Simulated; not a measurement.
# GeLiIn, r2SCAN: a self-consistent calculation at fixed positions

Program: an electronic-structure code (development build), plane waves with its own PAW datasets. The cell is a known structure type with other elements put in, at an estimated volume. It was generated, and needn't be a real material.

## Input

Lengths are in Å, energies in eV and positions fractional. Keys for the starting density, mixing and convergence are left out.

```yaml
crystal:
  lattice:
    - [0.0, 3.231405, 3.231405]
    - [3.231405, 0.0, 3.231405]
    - [3.231405, 3.231405, 0.0]
  atoms:
    - { symbol: Ge, position: [0.5, 0.5, 0.5] }
    - { symbol: Li, position: [0.75, 0.75, 0.75] }
    - { symbol: In, position: [0.25, 0.25, 0.25] }
kpoints:
  mp_grid: { grid: [5, 5, 5], shift: [0.0, 0.0, 0.0] }
magnetization:
  spin_polarized: false
scf:
  occupations: { method: fermi_dirac }
  lower_state_search: "off"
hamiltonian:
  pseudopotentials: { kind: paw }
  xc: r2scan
basis:
  ecutwfc: 500
```

## Result

- Free energy: -10120.7266 eV per cell, -3373.5755 eV per atom (its zero depends on the PAW datasets)
- Energy extrapolated to zero smearing: -10120.7219 eV per cell
- Valence electrons: 30
- k-points at the start of the run: 10
- Spin: not polarised

Electrons near each atom are the smooth valence density's integral over a sphere (radii in Å: Ge 1.40, Li 1.40, In 1.40). The spheres may overlap, only waves up to 11 Å⁻¹ are summed, and the values aren't ionic charges.

| Atom | Electrons |
|---|---|
| Ge 1 | 12.90 |
| Li 2 | 2.56 |
| In 3 | 11.45 |

Long-wave Fourier components of the smooth valence density, as its integral over the cell times exp(-iG·r), in electrons:

| h k l | d, Å | Re | Im |
|---|---|---|---|
| 0 0 1 | 3.731 | -10.9 | -6.89 |
| 0 1 0 | 3.731 | -10.9 | -6.89 |
| 1 0 0 | 3.731 | -10.9 | -6.89 |
| 1 1 1 | 3.731 | -10.9 | 6.89 |
| 0 1 1 | 3.231 | 0.22 | 0.00 |
| 1 0 1 | 3.231 | 0.22 | 0.00 |
| 1 1 0 | 3.231 | 0.22 | 0.00 |
| 0 1 -1 | 2.285 | 15.3 | 0.00 |
| 1 0 -1 | 2.285 | 15.3 | 0.00 |
| 1 1 2 | 2.285 | 15.3 | 0.00 |
| 1 2 1 | 2.285 | 15.3 | 0.00 |
| 1 -1 0 | 2.285 | 15.3 | 0.00 |
| 2 1 1 | 2.285 | 15.3 | 0.00 |
| 0 1 2 | 1.949 | -7.04 | 3.08 |

This state isn't known to be the ground state.
